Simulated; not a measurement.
# Sn2P2O6H2, r2SCAN: a self-consistent calculation at fixed positions

Program: an electronic-structure code (development build), plane waves with its own PAW datasets. The cell is strained, with displaced atoms. It was generated, and needn't be a real material.

## Input

Lengths are in Å, energies in eV and positions fractional. Keys for the starting density, mixing and convergence are left out.

```yaml
crystal:
  lattice:
    - [4.621218, -0.188679, 4.181977]
    - [3.537347, -6.214095, 0.248303]
    - [2.305541, 0.103901, -4.093437]
  atoms:
    - { symbol: Sn, position: [0.761188, 0.27172, 0.825787] }
    - { symbol: Sn, position: [0.029627, 0.726296, 0.58052] }
    - { symbol: P, position: [0.340395, 0.295445, 0.211396] }
    - { symbol: P, position: [0.656537, 0.724078, 0.031879] }
    - { symbol: O, position: [0.573677, 0.156855, 0.196523] }
    - { symbol: O, position: [0.792124, 0.835063, 0.839973] }
    - { symbol: O, position: [0.140624, 0.450146, 0.998572] }
    - { symbol: O, position: [0.599694, 0.567036, 0.911601] }
    - { symbol: O, position: [0.375607, 0.404989, 0.444907] }
    - { symbol: O, position: [0.79958, 0.600225, 0.348061] }
    - { symbol: H, position: [0.255573, 0.148667, 0.379009] }
    - { symbol: H, position: [0.420282, 0.854714, 0.97849] }
kpoints:
  mp_grid: { grid: [4, 3, 4], shift: [0.0, 0.0, 0.0] }
magnetization:
  spin_polarized: false
scf:
  occupations: { method: fermi_dirac, width: 0.0168 }
  lower_state_search: "off"
hamiltonian:
  pseudopotentials: { kind: paw }
  xc: r2scan
basis:
  ecutwfc: 500
```

## Result

- Free energy: -17037.8857 eV per cell, -1419.8238 eV per atom (its zero depends on the PAW datasets)
- Energy extrapolated to zero smearing: -17037.8857 eV per cell
- Valence electrons: 76
- k-points at the start of the run: 26
- Spin: not polarised

Electrons near each atom are the smooth valence density's integral over a sphere (radii in Å: Sn 1.40, P 1.39, O 0.95, H 0.66). The spheres may overlap, only waves up to 11 Å⁻¹ are summed, and the values aren't ionic charges.

| Atom | Electrons |
|---|---|
| Sn 1 | 11.98 |
| Sn 2 | 12.09 |
| P 3 | 11.16 |
| P 4 | 9.13 |
| O 5 | 6.04 |
| O 6 | 5.81 |
| O 7 | 6.25 |
| O 8 | 6.02 |
| O 9 | 5.96 |
| O 10 | 6.04 |
| H 11 | 0.73 |
| H 12 | 0.86 |

Long-wave Fourier components of the smooth valence density, as its integral over the cell times exp(-iG·r), in electrons:

| h k l | d, Å | Re | Im |
|---|---|---|---|
| 0 1 0 | 6.161 | -17.6 | 0.91 |
| 1 1 0 | 5.564 | -4.01 | 17.9 |
| 1 0 0 | 5.337 | 0.63 | 15.8 |
| 0 0 1 | 4.339 | 5.53 | 6.48 |
| 0 1 1 | 4.249 | -6.00 | -7.56 |
| 1 0 -1 | 4.116 | 1.93 | 0.41 |
| 1 1 -1 | 3.530 | -2.01 | -22.8 |
| 1 2 0 | 3.488 | 1.36 | -8.76 |
| 1 -1 -1 | 3.325 | 0.27 | 18.1 |
| 1 1 1 | 3.323 | 1.04 | 1.32 |
| 1 -1 0 | 3.322 | 1.54 | -9.85 |
| 0 1 -1 | 3.108 | 5.19 | -7.36 |
| 0 2 0 | 3.080 | -13.4 | -0.95 |
| 2 1 0 | 3.036 | 5.26 | 11.5 |

This state isn't known to be the ground state.
